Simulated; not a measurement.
# Cu6Se8P2, r2SCAN +U: a self-consistent calculation at fixed positions

Program: an electronic-structure code (development build), plane waves with its own PAW datasets. The cell is a known structure type with other elements put in, then strained and with its atoms displaced. It was generated, and needn't be a real material.

## Input

Lengths are in Å, energies in eV and positions fractional. Keys for the starting density, mixing and convergence are left out.

```yaml
crystal:
  lattice:
    - [6.765645, 0.003629, -0.003453]
    - [0.004174, 7.791728, -0.028245]
    - [-0.003304, -0.023494, 6.423933]
  atoms:
    - { symbol: Cu, position: [0.120542, 0.994296, 0.477375] }
    - { symbol: Cu, position: [0.818455, 0.488703, 0.999249] }
    - { symbol: Se, position: [0.363361, 0.266381, 0.338346] }
    - { symbol: Se, position: [0.669463, 0.287576, 0.874309] }
    - { symbol: Se, position: [0.703204, 0.734546, 0.871252] }
    - { symbol: Se, position: [0.343132, 0.745539, 0.358035] }
    - { symbol: P, position: [0.843562, 0.996588, 0.000695] }
    - { symbol: P, position: [0.175665, 0.480991, 0.497167] }
    - { symbol: Cu, position: [0.288444, 0.263294, 0.970099] }
    - { symbol: Cu, position: [0.700915, 0.239394, 0.498789] }
    - { symbol: Cu, position: [0.695834, 0.760859, 0.51824] }
    - { symbol: Cu, position: [0.299402, 0.767489, 0.989777] }
    - { symbol: Se, position: [0.836844, 0.990216, 0.398674] }
    - { symbol: Se, position: [0.147746, 0.511966, 0.850088] }
    - { symbol: Se, position: [0.166465, 0.003423, 0.905438] }
    - { symbol: Se, position: [0.871244, 0.496957, 0.406677] }
kpoints:
  mp_grid: { grid: [3, 3, 3], shift: [0.5, 0.0, 0.0] }
magnetization:
  spin_polarized: false
scf:
  occupations: { method: fermi_dirac, width: 0.0799 }
  lower_state_search: "off"
hamiltonian:
  pseudopotentials: { kind: paw }
  xc: r2scan
  hubbard:
    projectors: all-electron-ortho-atomic
    sites: [{ species: Cu, l: d, u_eff: 2.51 }]
basis:
  ecutwfc: 500
```

## Result

- Free energy: -85128.7884 eV per cell, -5320.5493 eV per atom (its zero depends on the PAW datasets)
- Energy extrapolated to zero smearing: -85128.7527 eV per cell
- Valence electrons: 252
- k-points at the start of the run: 14
- Spin: not polarised

Electrons near each atom are the smooth valence density's integral over a sphere (radii in Å: Cu 1.40, Se 1.40, P 1.39). The spheres may overlap, only waves up to 11 Å⁻¹ are summed, and the values aren't ionic charges.

| Atom | Electrons |
|---|---|
| Cu 1 | 18.83 |
| Cu 2 | 19.14 |
| Se 3 | 15.04 |
| Se 4 | 15.31 |
| Se 5 | 15.17 |
| Se 6 | 15.01 |
| P 7 | 4.32 |
| P 8 | 4.73 |
| Cu 9 | 18.76 |
| Cu 10 | 18.73 |
| Cu 11 | 18.84 |
| Cu 12 | 18.79 |
| Se 13 | 15.68 |
| Se 14 | 15.25 |
| Se 15 | 15.43 |
| Se 16 | 15.28 |

Eigenvalues of the Hubbard occupation matrices (for one spin):

- Cu 1 3d: 0.96 0.97 0.98 0.99 1.00
- Cu 2 3d: 0.95 0.97 0.98 0.99 0.99
- Cu 9 3d: 0.97 0.97 0.98 0.99 0.99
- Cu 10 3d: 0.97 0.97 0.98 0.99 0.99
- Cu 11 3d: 0.96 0.97 0.98 0.99 0.99
- Cu 12 3d: 0.97 0.98 0.98 0.99 0.99

Long-wave Fourier components of the smooth valence density, as the integral over the cell of the density times exp(-iG·r), in electrons:

| h k l | d, Å | Re | Im |
|---|---|---|---|
| 0 1 0 | 7.792 | -3.89 | 0.76 |
| 1 0 0 | 6.766 | 8.10 | 5.49 |
| 0 0 1 | 6.424 | 0.20 | 4.21 |
| 1 1 0 | 5.111 | 4.86 | -18.8 |
| 1 -1 0 | 5.106 | 3.44 | -24.4 |
| 0 1 -1 | 4.974 | -26.2 | 5.58 |
| 0 1 1 | 4.939 | -29.2 | -10.6 |
| 1 0 -1 | 4.661 | 2.75 | -38.9 |
| 1 0 1 | 4.656 | -11.2 | -32.1 |
| 1 1 -1 | 4.011 | -14.3 | -6.16 |
| 1 -1 1 | 4.005 | -9.17 | -13.0 |
| 1 -1 -1 | 3.989 | -11.9 | -15.4 |
| 1 1 1 | 3.989 | -11.6 | -20.7 |
| 0 2 0 | 3.896 | -25.1 | 15.1 |

This state isn't known to be the ground state.
